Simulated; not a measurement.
# HfLi2F6, PBE: a self-consistent calculation at fixed positions

Program: an electronic-structure code (development build), plane waves with its own PAW datasets. The cell is strained, with displaced atoms. It was generated, and needn't be a real material.

## Input

Lengths are in Å, energies in eV and positions fractional. Keys for the starting density, mixing and convergence are left out.

```yaml
crystal:
  lattice:
    - [2.463195, 4.182617, -0.095954]
    - [-2.539671, 4.226771, -0.080633]
    - [-0.014304, -0.095192, 4.607959]
  atoms:
    - { symbol: Hf, position: [0.960505, 0.036532, 0.005221] }
    - { symbol: Li, position: [0.288951, 0.376976, 0.479258] }
    - { symbol: Li, position: [0.684955, 0.658674, 0.558495] }
    - { symbol: F, position: [0.015732, 0.315387, 0.228739] }
    - { symbol: F, position: [0.671789, 0.987656, 0.300727] }
    - { symbol: F, position: [0.313441, 0.703555, 0.248195] }
    - { symbol: F, position: [0.647386, 0.33062, 0.69714] }
    - { symbol: F, position: [0.314086, 0.034137, 0.744278] }
    - { symbol: F, position: [0.972552, 0.698381, 0.77837] }
kpoints:
  mp_grid: { grid: [4, 4, 4], shift: [0.0, 0.5, 0.0] }
magnetization:
  spin_polarized: false
scf:
  occupations: { method: fermi_dirac }
  lower_state_search: "off"
hamiltonian:
  pseudopotentials: { kind: paw }
  xc: pbe
basis:
  ecutwfc: 420
```

## Result

- Free energy: -20993.8944 eV per cell, -2332.6549 eV per atom (its zero depends on the PAW datasets)
- Energy extrapolated to zero smearing: -20993.8944 eV per cell
- Valence electrons: 74
- k-points at the start of the run: 32
- Spin: not polarised

Electrons near each atom are the smooth valence density's integral over a sphere (radii in Å: Hf 1.40, Li 1.40, F 0.96). The spheres may overlap, only waves up to 11 Å⁻¹ are summed, and the values aren't ionic charges.

| Atom | Electrons |
|---|---|
| Hf 1 | 24.71 |
| Li 2 | 3.72 |
| Li 3 | 3.93 |
| F 4 | 6.87 |
| F 5 | 6.74 |
| F 6 | 6.75 |
| F 7 | 6.77 |
| F 8 | 6.73 |
| F 9 | 6.82 |

Long-wave Fourier components of the smooth valence density, as its integral over the cell times exp(-iG·r), in electrons:

| h k l | d, Å | Re | Im |
|---|---|---|---|
| 0 0 1 | 4.605 | 14.5 | -0.23 |
| 0 1 0 | 4.333 | 20.5 | -4.46 |
| 1 0 0 | 4.264 | 19.2 | 4.33 |
| 1 1 0 | 4.202 | 17.5 | 0.86 |
| 0 1 -1 | 3.181 | 17.5 | -1.25 |
| 1 0 -1 | 3.172 | 24.0 | 3.32 |
| 1 1 -1 | 3.170 | 19.4 | 0.28 |
| 0 1 1 | 3.131 | 18.3 | -3.48 |
| 1 0 1 | 3.088 | 20.1 | 0.17 |
| 1 1 1 | 3.041 | 16.6 | -2.61 |
| 1 -1 0 | 2.501 | 5.77 | 5.76 |
| 1 2 0 | 2.463 | 2.53 | -2.48 |
| 2 1 0 | 2.425 | 1.30 | 3.04 |
| 0 0 2 | 2.302 | -8.39 | -1.77 |

This state isn't known to be the ground state.
